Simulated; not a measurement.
# ClCCo2, r2SCANh: a self-consistent calculation at fixed positions

Program: an electronic-structure code (development build), plane waves with its own PAW datasets. The cell is a known structure type with other elements put in, at an estimated volume. It was generated, and needn't be a real material.

## Input

Lengths are in Å, energies in eV and positions fractional. Keys for the starting density, mixing and convergence are left out.

```yaml
crystal:
  lattice:
    - [1.59637, 2.764988, 0.0]
    - [-1.59637, 2.764988, 0.0]
    - [0.0, -1.843326, 5.952698]
  atoms:
    - { symbol: Cl, position: [0.0, 0.0001, 0.0001] }
    - { symbol: C, position: [0.5, 0.5, 0.5] }
    - { symbol: Co, position: [0.2322, 0.2322, 0.6966] }
    - { symbol: Co, position: [0.7678, 0.7678, 0.3034] }
kpoints:
  mp_grid: { grid: [4, 4, 2], shift: [0, 0, 0] }
magnetization:
  spin_polarized: false
scf:
  occupations: { method: gaussian, width: 0.0794 }
hamiltonian:
  pseudopotentials: { kind: paw }
  xc: r2scanh
basis:
  ecutwfc: 500
```

## Result

The hybrid ran on the mesh above. Its free energy and density were then corrected to a 7×7×3 mesh, by adding the change that an r2SCAN run showed between the two meshes.

- Free energy: -11592.2784 eV per cell, -2898.0696 eV per atom (its zero depends on the PAW datasets)
- Valence electrons: 45
- k-points at the start of the run: 20
- Spin: not polarised

Electrons near each atom are the smooth valence density's integral over a sphere (radii in Å: Cl 1.28, C 1.06, Co 1.39). The spheres may overlap, only waves up to 11 Å⁻¹ are summed, and the values aren't ionic charges.

| Atom | Electrons |
|---|---|
| Cl 1 | 6.32 |
| C 2 | 3.58 |
| Co 3 | 16.50 |
| Co 4 | 16.50 |

Long-wave Fourier components of the smooth valence density, as its integral over the cell times exp(-iG·r), in electrons:

| h k l | d, Å | Re | Im |
|---|---|---|---|
| 0 0 1 | 5.953 | -7.98 | 0.00 |
| 0 0 2 | 2.976 | -13.7 | 0.00 |
| 0 1 0 | 2.732 | 3.59 | 0.00 |
| 1 0 0 | 2.732 | 3.59 | 0.00 |
| 1 1 -1 | 2.732 | 3.59 | 0.00 |
| 0 1 -1 | 2.641 | -18.1 | 0.00 |
| 1 0 -1 | 2.641 | -18.1 | 0.00 |
| 1 1 0 | 2.641 | -18.1 | 0.00 |
| 0 1 1 | 2.351 | 23.4 | 0.00 |
| 1 0 1 | 2.351 | 23.4 | 0.00 |
| 1 1 -2 | 2.351 | 23.4 | 0.00 |
| 0 1 -2 | 2.186 | 11.6 | 0.00 |
| 1 0 -2 | 2.186 | 11.6 | 0.00 |
| 1 1 1 | 2.186 | 11.6 | 0.00 |

This state isn't known to be the ground state.
